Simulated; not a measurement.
# Ba2Sb4, r2SCAN: a self-consistent calculation at fixed positions

Program: an electronic-structure code (development build), plane waves with its own PAW datasets. The cell is strained, with displaced atoms. It was generated, and needn't be a real material.

## Input

Lengths are in Å, energies in eV and positions fractional. Keys for the starting density, mixing and convergence are left out.

```yaml
crystal:
  lattice:
    - [5.159925, -0.1538, 0.009837]
    - [-0.129437, 4.405777, 0.072894]
    - [-1.865443, 0.210724, 9.454213]
  atoms:
    - { symbol: Ba, position: [0.455751, 0.210931, 0.291193] }
    - { symbol: Ba, position: [0.551579, 0.789792, 0.714499] }
    - { symbol: Sb, position: [0.858021, 0.260625, 0.048646] }
    - { symbol: Sb, position: [0.156666, 0.757256, 0.9864] }
    - { symbol: Sb, position: [0.024894, 0.255427, 0.582997] }
    - { symbol: Sb, position: [0.94518, 0.763121, 0.405088] }
kpoints:
  mp_grid: { grid: [4, 4, 2], shift: [0.0, 0.0, 0.5] }
magnetization:
  spin_polarized: false
scf:
  occupations: { method: fermi_dirac }
  lower_state_search: "off"
hamiltonian:
  pseudopotentials: { kind: paw }
  xc: r2scan
basis:
  ecutwfc: 500
```

## Result

- Free energy: -37930.2902 eV per cell, -6321.7150 eV per atom (its zero depends on the PAW datasets)
- Energy extrapolated to zero smearing: -37930.2693 eV per cell
- Valence electrons: 80
- k-points at the start of the run: 16
- Spin: not polarised

Electrons near each atom are the smooth valence density's integral over a sphere (radii in Å: Ba 1.40, Sb 1.40). The spheres may overlap, only waves up to 11 Å⁻¹ are summed, and the values aren't ionic charges.

| Atom | Electrons |
|---|---|
| Ba 1 | 7.39 |
| Ba 2 | 7.34 |
| Sb 3 | 13.13 |
| Sb 4 | 13.12 |
| Sb 5 | 13.21 |
| Sb 6 | 13.21 |

Long-wave Fourier components of the smooth valence density, as the integral over the cell of the density times exp(-iG·r), in electrons:

| h k l | d, Å | Re | Im |
|---|---|---|---|
| 0 0 1 | 9.454 | -0.54 | -3.88 |
| 1 0 0 | 5.059 | 25.5 | 1.81 |
| 1 0 -1 | 4.862 | -6.22 | -0.74 |
| 0 0 2 | 4.727 | 20.8 | -3.58 |
| 0 1 0 | 4.398 | 3.17 | -0.06 |
| 1 0 1 | 4.145 | 0.30 | -4.47 |
| 0 1 1 | 4.039 | -3.61 | 0.73 |
| 0 1 -1 | 3.938 | 1.02 | 1.53 |
| 1 0 -2 | 3.837 | 25.5 | 1.24 |
| 1 -1 0 | 3.408 | -10.3 | 0.64 |
| 1 -1 -1 | 3.376 | -4.39 | -1.54 |
| 0 1 2 | 3.274 | -22.4 | 1.70 |
| 1 1 0 | 3.237 | 6.90 | -1.61 |
| 0 1 -2 | 3.168 | 18.7 | -1.29 |

This state isn't known to be the ground state.
